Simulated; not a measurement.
# SeLi2, r2SCAN: a self-consistent calculation at fixed positions

Program: an electronic-structure code (development build), plane waves with its own PAW datasets. The cell is a known structure type with other elements put in, then strained and with its atoms displaced. It was generated, and needn't be a real material.

## Input

Lengths are in Å, energies in eV and positions fractional. Keys for the starting density, mixing and convergence are left out.

```yaml
crystal:
  lattice:
    - [0.002227, 3.04888, 3.011842]
    - [3.04027, 0.011041, 3.003028]
    - [3.045177, 3.044973, 0.006134]
  atoms:
    - { symbol: Se, position: [0.009428, 0.014425, 0.977958] }
    - { symbol: Li, position: [0.266442, 0.246006, 0.235046] }
    - { symbol: Li, position: [0.747181, 0.733275, 0.772844] }
kpoints:
  mp_grid: { grid: [5, 5, 5], shift: [0.5, 0.5, 0.5] }
magnetization:
  spin_polarized: false
scf:
  occupations: { method: fermi_dirac, width: 0.144 }
  lower_state_search: "off"
hamiltonian:
  pseudopotentials: { kind: paw }
  xc: r2scan
basis:
  ecutwfc: 500
```

## Result

- Free energy: -5892.6450 eV per cell, -1964.2150 eV per atom (its zero depends on the PAW datasets)
- Energy extrapolated to zero smearing: -5892.6450 eV per cell
- Valence electrons: 22
- k-points at the start of the run: 63
- Spin: not polarised

Electrons near each atom are the smooth valence density's integral over a sphere (radii in Å: Se 1.40, Li 1.40). The spheres may overlap, only waves up to 11 Å⁻¹ are summed, and the values aren't ionic charges.

| Atom | Electrons |
|---|---|
| Se 1 | 15.17 |
| Li 2 | 2.73 |
| Li 3 | 2.73 |

Long-wave Fourier components of the smooth valence density, as its integral over the cell times exp(-iG·r), in electrons:

| h k l | d, Å | Re | Im |
|---|---|---|---|
| 1 1 1 | 3.505 | 12.0 | -0.14 |
| 1 0 0 | 3.502 | 11.8 | -0.70 |
| 0 0 1 | 3.495 | 12.4 | 1.66 |
| 0 1 0 | 3.488 | 11.8 | -1.11 |
| 0 1 1 | 3.042 | 7.37 | 0.38 |
| 1 0 1 | 3.041 | 7.34 | 1.13 |
| 1 1 0 | 3.004 | 7.18 | -1.73 |
| 1 1 2 | 2.153 | 11.3 | 0.96 |
| 1 -1 0 | 2.148 | 11.3 | -0.08 |
| 2 1 1 | 2.143 | 11.3 | -0.72 |
| 1 0 -1 | 2.138 | 11.1 | -1.67 |
| 1 2 1 | 2.136 | 11.3 | -0.64 |
| 0 1 -1 | 2.132 | 11.0 | -1.59 |
| 2 1 2 | 1.835 | 7.23 | 0.48 |

This state isn't known to be the ground state.
